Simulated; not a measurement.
# Rb2MoCl4, a composed functional: a self-consistent calculation at fixed positions

Program: an electronic-structure code (development build), plane waves with its own PAW datasets. The cell is a known structure type with other elements put in, at an estimated volume. It was generated, and needn't be a real material.

## Input

Lengths are in Å, energies in eV and positions fractional. Keys for the starting density, mixing and convergence are left out.

```yaml
crystal:
  lattice:
    - [0.0, 5.107034, 0.0]
    - [5.107034, 0.0, 0.0]
    - [2.553517, 2.553517, -7.830884]
  atoms:
    - { symbol: Rb, position: [0.362, 0.362, 0.276] }
    - { symbol: Rb, position: [0.638, 0.638, 0.724] }
    - { symbol: Mo, position: [0.0, 0.0, 0.0] }
    - { symbol: Cl, position: [0.6544, 0.1544, 0.6912] }
    - { symbol: Cl, position: [0.1544, 0.6544, 0.6912] }
    - { symbol: Cl, position: [0.3456, 0.8456, 0.3088] }
    - { symbol: Cl, position: [0.8456, 0.3456, 0.3088] }
kpoints:
  mp_grid: { grid: [4, 4, 3], shift: [0.5, 0.5, 0.0] }
magnetization:
  spin_polarized: false
scf:
  occupations: { method: gaussian, width: 0.1309 }
  lower_state_search: "off"
hamiltonian:
  pseudopotentials: { kind: paw }
  xc: { exchange: r2scan, correlation: pbe }
basis:
  ecutwfc: 500
```

## Result

- Free energy: -15853.9734 eV per cell, -2264.8533 eV per atom (its zero depends on the PAW datasets)
- Energy extrapolated to zero smearing: -15853.9733 eV per cell
- Valence electrons: 60
- k-points at the start of the run: 16
- Spin: not polarised

Electrons near each atom are the smooth valence density's integral over a sphere (radii in Å: Rb 1.40, Mo 1.40, Cl 1.28). The spheres may overlap, only waves up to 11 Å⁻¹ are summed, and the values aren't ionic charges.

| Atom | Electrons |
|---|---|
| Rb 1 | 7.79 |
| Rb 2 | 7.79 |
| Mo 3 | 11.82 |
| Cl 4 | 6.29 |
| Cl 5 | 6.29 |
| Cl 6 | 6.29 |
| Cl 7 | 6.29 |

Long-wave Fourier components of the smooth valence density, as its integral over the cell times exp(-iG·r), in electrons:

| h k l | d, Å | Re | Im |
|---|---|---|---|
| 0 0 1 | 7.831 | 0.48 | 0.00 |
| 0 1 0 | 4.855 | 2.20 | 0.00 |
| 0 1 1 | 4.855 | 2.20 | 0.00 |
| 1 0 0 | 4.855 | 2.20 | 0.00 |
| 1 0 1 | 4.855 | 2.20 | 0.00 |
| 0 0 2 | 3.915 | -15.7 | 0.00 |
| 0 1 2 | 3.651 | 18.0 | 0.00 |
| 0 1 -1 | 3.651 | 18.0 | 0.00 |
| 1 0 2 | 3.651 | 18.0 | 0.00 |
| 1 0 -1 | 3.651 | 18.0 | 0.00 |
| 1 1 1 | 3.611 | 1.47 | 0.00 |
| 1 -1 0 | 3.611 | 1.47 | 0.00 |
| 1 1 0 | 3.279 | 12.4 | 0.00 |
| 1 1 2 | 3.279 | 12.4 | 0.00 |

This state isn't known to be the ground state.
